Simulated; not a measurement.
# Ag4Mo8Er4, PBE +U: a self-consistent calculation at fixed positions

Program: an electronic-structure code (development build), plane waves with its own PAW datasets. The cell is a known structure type with other elements put in, then strained and with its atoms displaced. It was generated, and needn't be a real material.

## Input

Lengths are in Å, energies in eV and positions fractional. Keys for the starting density, mixing and convergence are left out.

```yaml
crystal:
  lattice:
    - [-3.554156, 3.526657, 7.090219]
    - [3.556847, -3.498198, 7.077335]
    - [3.569644, 3.526569, 0.007788]
  atoms:
    - { symbol: Ag, position: [0.994208, 0.005512, 0.984675] }
    - { symbol: Ag, position: [0.989009, 0.504472, 0.500661] }
    - { symbol: Ag, position: [0.498608, 0.995125, 0.501968] }
    - { symbol: Ag, position: [0.491639, 0.502184, 0.015013] }
    - { symbol: Mo, position: [0.122248, 0.126839, 0.511207], spin: 2.0 }
    - { symbol: Mo, position: [0.123728, 0.630036, 0.987516], spin: 2.0 }
    - { symbol: Mo, position: [0.639528, 0.129169, 0.003492], spin: -2.0 }
    - { symbol: Mo, position: [0.623345, 0.63349, 0.505974], spin: -2.0 }
    - { symbol: Mo, position: [0.376225, 0.378811, 0.4995], spin: -2.0 }
    - { symbol: Mo, position: [0.378391, 0.870513, 0.974956], spin: -2.0 }
    - { symbol: Mo, position: [0.875555, 0.376378, 0.979986], spin: 2.0 }
    - { symbol: Mo, position: [0.867041, 0.868918, 0.488094], spin: 2.0 }
    - { symbol: Er, position: [0.249777, 0.254472, 0.0031], spin: 3.0 }
    - { symbol: Er, position: [0.25699, 0.743791, 0.490513], spin: 3.0 }
    - { symbol: Er, position: [0.757738, 0.236123, 0.492659], spin: -3.0 }
    - { symbol: Er, position: [0.740093, 0.760892, 0.976638], spin: -3.0 }
kpoints:
  mp_grid: { grid: [3, 3, 4], shift: [0.0, 0.0, 0.0] }
magnetization:
  spin_polarized: true
scf:
  occupations: { method: methfessel_paxton, width: 0.0417 }
hamiltonian:
  pseudopotentials: { kind: paw }
  xc: pbe
  hubbard:
    sites: [{ species: Er, l: f, u_eff: 5.29 }]
    projectors: all-electron-ortho-atomic
basis:
  ecutwfc: 420
```

## Result

- Free energy: -118341.2514 eV per cell, -7396.3282 eV per atom (its zero depends on the PAW datasets)
- Energy extrapolated to zero smearing: -118341.2518 eV per cell
- Valence electrons: 276
- k-points at the start of the run: 19
- Spin: collinear

Electrons near each atom are the smooth valence density's integral over a sphere (radii in Å: Ag 1.40, Mo 1.40, Er 1.40). The spheres may overlap, only waves up to 11 Å⁻¹ are summed, and the values aren't ionic charges. The spin moments are the program's own, from other spheres that don't overlap.

| Atom | Electrons | Spin moment, μB |
|---|---|---|
| Ag 1 | 18.05 | 0.02 |
| Ag 2 | 18.04 | -0.01 |
| Ag 3 | 18.04 | -0.01 |
| Ag 4 | 18.04 | -0.01 |
| Mo 5 | 12.28 | 2.08 |
| Mo 6 | 12.27 | 2.10 |
| Mo 7 | 12.31 | 2.00 |
| Mo 8 | 12.29 | 2.02 |
| Mo 9 | 12.28 | -2.12 |
| Mo 10 | 12.30 | -2.06 |
| Mo 11 | 12.26 | -2.05 |
| Mo 12 | 12.30 | -2.00 |
| Er 13 | 19.89 | 3.02 |
| Er 14 | 19.93 | 3.03 |
| Er 15 | 19.95 | -3.01 |
| Er 16 | 19.97 | -3.03 |

Long-wave Fourier components of the smooth valence density, as its integral over the cell times exp(-iG·r), in electrons:

| h k l | d, Å | Re | Im |
|---|---|---|---|
| 1 0 0 | 8.177 | -0.88 | 2.36 |
| 0 1 0 | 8.157 | 1.34 | 2.01 |
| 1 1 0 | 7.084 | 0.53 | 0.51 |
| 0 0 1 | 5.018 | -0.50 | 4.82 |
| 1 -1 0 | 4.997 | 0.08 | 10.1 |
| 0 1 1 | 4.296 | -3.05 | 0.48 |
| 1 0 -1 | 4.292 | 1.48 | -3.84 |
| 2 1 0 | 4.274 | -1.21 | -1.95 |
| 1 2 0 | 4.266 | 1.61 | -4.00 |
| 1 0 1 | 4.261 | -1.55 | 1.90 |
| 0 1 -1 | 4.252 | 2.61 | -4.38 |
| 1 1 1 | 4.101 | -1.03 | -2.20 |
| 2 0 0 | 4.089 | -9.08 | 6.12 |
| 1 1 -1 | 4.088 | -9.46 | 6.07 |

This state isn't known to be the ground state. An open f shell has many self-consistent states, and a run often ends in a higher one.
